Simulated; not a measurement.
# Ge2Se4Tl2, r2SCAN: a self-consistent calculation at fixed positions

Program: an electronic-structure code (development build), plane waves with its own PAW datasets. The cell is a known structure type with other elements put in, at an estimated volume. It was generated, and needn't be a real material.

## Input

Lengths are in Å, energies in eV and positions fractional. Keys for the starting density, mixing and convergence are left out.

```yaml
crystal:
  lattice:
    - [-3.932404, 3.932404, 3.332108]
    - [3.932404, -3.932404, 3.332108]
    - [3.932404, 3.932404, -3.332108]
  atoms:
    - { symbol: Ge, position: [0.75, 0.25, 0.5] }
    - { symbol: Ge, position: [0.25, 0.75, 0.5] }
    - { symbol: Se, position: [0.674, 0.174, 0.848] }
    - { symbol: Se, position: [0.174, 0.326, 0.5] }
    - { symbol: Se, position: [0.326, 0.826, 0.152] }
    - { symbol: Se, position: [0.826, 0.674, 0.5] }
    - { symbol: Tl, position: [0.25, 0.25, 0.0] }
    - { symbol: Tl, position: [0.75, 0.75, 0.0] }
kpoints:
  mp_grid: { grid: [4, 4, 3], shift: [0.5, 0.5, 0.5] }
magnetization:
  spin_polarized: false
scf:
  occupations: { method: cold, width: 0.033 }
  lower_state_search: "off"
hamiltonian:
  pseudopotentials: { kind: paw }
  xc: r2scan
basis:
  ecutwfc: 500
```

## Result

- Free energy: -53437.6930 eV per cell, -6679.7116 eV per atom (its zero depends on the PAW datasets)
- Energy extrapolated to zero smearing: -53437.6927 eV per cell
- Valence electrons: 118
- k-points at the start of the run: 16
- Spin: not polarised

Electrons near each atom are the smooth valence density's integral over a sphere (radii in Å: Ge 1.40, Se 1.40, Tl 1.40). The spheres may overlap, only waves up to 11 Å⁻¹ are summed, and the values aren't ionic charges.

| Atom | Electrons |
|---|---|
| Ge 1 | 12.79 |
| Ge 2 | 12.79 |
| Se 3 | 15.00 |
| Se 4 | 15.00 |
| Se 5 | 15.00 |
| Se 6 | 15.00 |
| Tl 7 | 11.16 |
| Tl 8 | 11.16 |

Long-wave Fourier components of the smooth valence density, as its integral over the cell times exp(-iG·r), in electrons:

| h k l | d, Å | Re | Im |
|---|---|---|---|
| 0 0 1 | 5.561 | -15.3 | 0.00 |
| 1 -1 0 | 5.561 | -15.3 | 0.00 |
| 1 -1 1 | 3.932 | 10.2 | 0.00 |
| 1 -1 -1 | 3.932 | 10.2 | 0.00 |
| 1 1 -1 | 3.332 | 10.9 | 0.00 |
| 0 1 1 | 3.111 | 32.4 | 0.00 |
| 0 1 -2 | 3.111 | -32.4 | 0.00 |
| 1 0 1 | 3.111 | -32.4 | 0.00 |
| 1 0 -2 | 3.111 | 32.4 | 0.00 |
| 1 -2 0 | 3.111 | -32.4 | 0.00 |
| 1 -2 1 | 3.111 | 32.4 | 0.00 |
| 2 -1 0 | 3.111 | 32.4 | 0.00 |
| 2 -1 -1 | 3.111 | -32.4 | 0.00 |
| 0 2 -1 | 2.858 | -3.38 | 0.00 |

This state isn't known to be the ground state.
